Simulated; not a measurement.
# SnMn3N, PBE: a self-consistent calculation at fixed positions

Program: an electronic-structure code (development build), plane waves with its own PAW datasets. The cell is strained, with displaced atoms. It was generated, and needn't be a real material.

## Input

Lengths are in Å, energies in eV and positions fractional. Keys for the starting density, mixing and convergence are left out.

```yaml
crystal:
  lattice:
    - [3.983578, -0.067806, -0.024824]
    - [-0.067806, 3.834774, 0.028232]
    - [-0.024824, 0.028232, 3.962442]
  atoms:
    - { symbol: Sn, position: [0.97703, 0.037257, 0.016343] }
    - { symbol: Mn, position: [0.984018, 0.555036, 0.515829] }
    - { symbol: Mn, position: [0.573385, 0.967912, 0.48485] }
    - { symbol: Mn, position: [0.484412, 0.456037, 0.995351] }
    - { symbol: "N", position: [0.478579, 0.519435, 0.488991] }
kpoints:
  mp_grid: { grid: [5, 5, 5], shift: [0.0, 0.5, 0.0] }
magnetization:
  spin_polarized: false
scf:
  occupations: { method: fermi_dirac }
  lower_state_search: "off"
hamiltonian:
  pseudopotentials: { kind: paw }
  xc: pbe
basis:
  ecutwfc: 420
```

## Result

- Free energy: -18104.2378 eV per cell, -3620.8476 eV per atom (its zero depends on the PAW datasets)
- Energy extrapolated to zero smearing: -18104.1236 eV per cell
- Valence electrons: 64
- k-points at the start of the run: 63
- Spin: not polarised

Electrons near each atom are the smooth valence density's integral over a sphere (radii in Å: Sn 1.40, Mn 1.40, N 1.02). The spheres may overlap, only waves up to 11 Å⁻¹ are summed, and the values aren't ionic charges.

| Atom | Electrons |
|---|---|
| Sn 1 | 12.62 |
| Mn 2 | 15.08 |
| Mn 3 | 15.47 |
| Mn 4 | 15.03 |
| N 5 | 5.15 |

Long-wave Fourier components of the smooth valence density, as its integral over the cell times exp(-iG·r), in electrons:

| h k l | d, Å | Re | Im |
|---|---|---|---|
| 1 0 0 | 3.982 | -4.74 | 6.34 |
| 0 0 1 | 3.962 | -5.85 | -0.89 |
| 0 1 0 | 3.833 | -5.20 | 1.37 |
| 1 0 -1 | 2.826 | -0.76 | -5.95 |
| 1 -1 0 | 2.810 | 3.12 | 3.74 |
| 1 0 1 | 2.792 | 0.10 | -3.91 |
| 0 1 1 | 2.774 | 0.24 | -13.0 |
| 0 1 -1 | 2.735 | 0.63 | -7.49 |
| 1 1 0 | 2.715 | 0.58 | 7.88 |
| 1 -1 -1 | 2.313 | 25.0 | -0.85 |
| 1 -1 1 | 2.272 | 26.9 | -2.12 |
| 1 1 1 | 2.241 | 27.2 | -2.26 |
| 1 1 -1 | 2.238 | 27.4 | -1.06 |
| 2 0 0 | 1.991 | 26.0 | -0.92 |

This state isn't known to be the ground state.
